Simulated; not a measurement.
# O4DyFeBi2, r2SCAN: a self-consistent calculation at fixed positions

Program: an electronic-structure code (development build), plane waves with its own PAW datasets. The cell is a known structure type with other elements put in, at an estimated volume. It was generated, and needn't be a real material.

## Input

Lengths are in Å, energies in eV and positions fractional. Keys for the starting density, mixing and convergence are left out.

```yaml
crystal:
  lattice:
    - [3.7563537, 0.0, 0.0]
    - [0.0, 3.7563537, 0.0]
    - [0.0, 0.0, 8.6704594]
  atoms:
    - { symbol: O, position: [0.5, 0.0, 0.846] }
    - { symbol: O, position: [0.0, 0.5, 0.846] }
    - { symbol: O, position: [0.5, 0.0, 0.154] }
    - { symbol: O, position: [0.0, 0.5, 0.154] }
    - { symbol: Dy, position: [0.0, 0.0, 0.0] }
    - { symbol: Fe, position: [0.0, 0.0, 0.5] }
    - { symbol: Bi, position: [0.5, 0.5, 0.7193] }
    - { symbol: Bi, position: [0.5, 0.5, 0.2807] }
kpoints:
  mp_grid: { grid: [5, 5, 2], shift: [0.0, 0.0, 0.0] }
magnetization:
  spin_polarized: false
scf:
  occupations: { method: fermi_dirac }
  lower_state_search: standard
hamiltonian:
  pseudopotentials: { kind: paw }
  xc: r2scan
basis:
  ecutwfc: 500
```

## Result

- Free energy: -42193.7209 eV per cell, -5274.2151 eV per atom (its zero depends on the PAW datasets)
- Energy extrapolated to zero smearing: -42193.5116 eV per cell
- Valence electrons: 90
- k-points at the start of the run: 26 (the crystal's symmetry wasn't imposed)
- Spin: not polarised

Electrons near each atom are the smooth valence density's integral over a sphere (radii in Å: O 0.95, Dy 1.40, Fe 1.40, Bi 1.40). The spheres may overlap, only waves up to 11 Å⁻¹ are summed, and the values aren't ionic charges.

| Atom | Electrons |
|---|---|
| O 1 | 5.79 |
| O 2 | 5.79 |
| O 3 | 5.79 |
| O 4 | 5.79 |
| Dy 5 | 18.02 |
| Fe 6 | 15.07 |
| Bi 7 | 12.88 |
| Bi 8 | 12.88 |

Long-wave Fourier components of the smooth valence density, as its integral over the cell times exp(-iG·r), in electrons:

| h k l | d, Å | Re | Im |
|---|---|---|---|
| 0 0 1 | 8.671 | 11.3 | 0.00 |
| 0 0 2 | 4.335 | 1.90 | 0.00 |
| 0 1 0 | 3.756 | 8.08 | 0.00 |
| 1 0 0 | 3.756 | 8.07 | 0.00 |
| 0 1 1 | 3.447 | 5.14 | 0.00 |
| 0 1 -1 | 3.447 | 5.14 | 0.00 |
| 1 0 1 | 3.447 | 5.14 | 0.00 |
| 1 0 -1 | 3.447 | 5.14 | 0.00 |
| 0 0 3 | 2.890 | -7.87 | 0.00 |
| 0 1 2 | 2.839 | 36.9 | 0.00 |
| 0 1 -2 | 2.839 | 36.9 | 0.00 |
| 1 0 2 | 2.839 | 36.9 | 0.00 |
| 1 0 -2 | 2.839 | 36.9 | 0.00 |
| 1 1 0 | 2.656 | 19.0 | 0.00 |

This state isn't known to be the ground state.
